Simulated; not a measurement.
# Tm2B2F2, r2SCAN0: a self-consistent calculation at fixed positions

Program: an electronic-structure code (development build), plane waves with its own PAW datasets. The cell is a known structure type with other elements put in, at an estimated volume. It was generated, and needn't be a real material.

## Input

Lengths are in Å, energies in eV and positions fractional. Keys for the starting density, mixing and convergence are left out.

```yaml
crystal:
  lattice:
    - [3.84990775, 0.0, 0.0]
    - [0.0, 3.84990775, 0.0]
    - [0.0, 0.0, 5.50712798]
  atoms:
    - { symbol: Tm, position: [0.0, 0.5, 0.778], spin: 2.0 }
    - { symbol: Tm, position: [0.5, 0.0, 0.222], spin: -2.0 }
    - { symbol: B, position: [0.0, 0.0, 0.5], spin: 0.0 }
    - { symbol: B, position: [0.5, 0.5, 0.5], spin: 0.0 }
    - { symbol: F, position: [0.0, 0.0, 0.0], spin: 0.0 }
    - { symbol: F, position: [0.5, 0.5, 0.0], spin: 0.0 }
kpoints:
  mp_grid: { grid: [5, 5, 3], shift: [0, 0, 0] }
magnetization:
  spin_polarized: true
scf:
  occupations: { method: fermi_dirac, width: 0.0235 }
hamiltonian:
  pseudopotentials: { kind: paw }
  xc: r2scan0
total_charge: -1
basis:
  ecutwfc: 500
```

## Result

- Free energy: -27755.9397 eV per cell, -4625.9900 eV per atom (its zero depends on the PAW datasets)
- Energy extrapolated to zero smearing: -27755.9397 eV per cell
- Valence electrons: 67
- k-points at the start of the run: 12
- Spin: collinear
- Total spin moment of the cell: about 0.4 μB

Electrons near each atom are the smooth valence density's integral over a sphere (radii in Å: Tm 1.40, B 1.15, F 0.96). The spheres may overlap, only waves up to 11 Å⁻¹ are summed, and the values aren't ionic charges. The spin moments are the program's own, from other spheres that don't overlap.

| Atom | Electrons | Spin moment, μB |
|---|---|---|
| Tm 1 | 21.09 | 1.96 |
| Tm 2 | 21.09 | -1.93 |
| B 3 | 2.73 | -0.02 |
| B 4 | 2.71 | 0.23 |
| F 5 | 6.88 | 0.00 |
| F 6 | 6.88 | 0.02 |

Long-wave Fourier components of the smooth valence density, as its integral over the cell times exp(-iG·r), in electrons:

| h k l | d, Å | Re | Im |
|---|---|---|---|
| 0 0 1 | 5.507 | 14.7 | 0.00 |
| 0 1 0 | 3.850 | 0.05 | 0.00 |
| 1 0 0 | 3.850 | 0.06 | 0.00 |
| 0 1 1 | 3.155 | -0.02 | -31.6 |
| 0 1 -1 | 3.155 | -0.01 | 31.6 |
| 1 0 1 | 3.155 | -0.01 | 31.6 |
| 1 0 -1 | 3.155 | -0.02 | -31.6 |
| 0 0 2 | 2.754 | -15.4 | 0.00 |
| 1 1 0 | 2.722 | -16.4 | -0.01 |
| 1 -1 0 | 2.722 | -16.4 | 0.00 |
| 1 1 1 | 2.440 | 3.01 | 0.01 |
| 1 1 -1 | 2.440 | 3.01 | 0.00 |
| 1 -1 1 | 2.440 | 3.03 | 0.01 |
| 1 -1 -1 | 2.440 | 3.01 | 0.00 |

This state isn't known to be the ground state. A hybrid can settle in a wrong state on a partly filled d or f shell, so these values are doubtful.
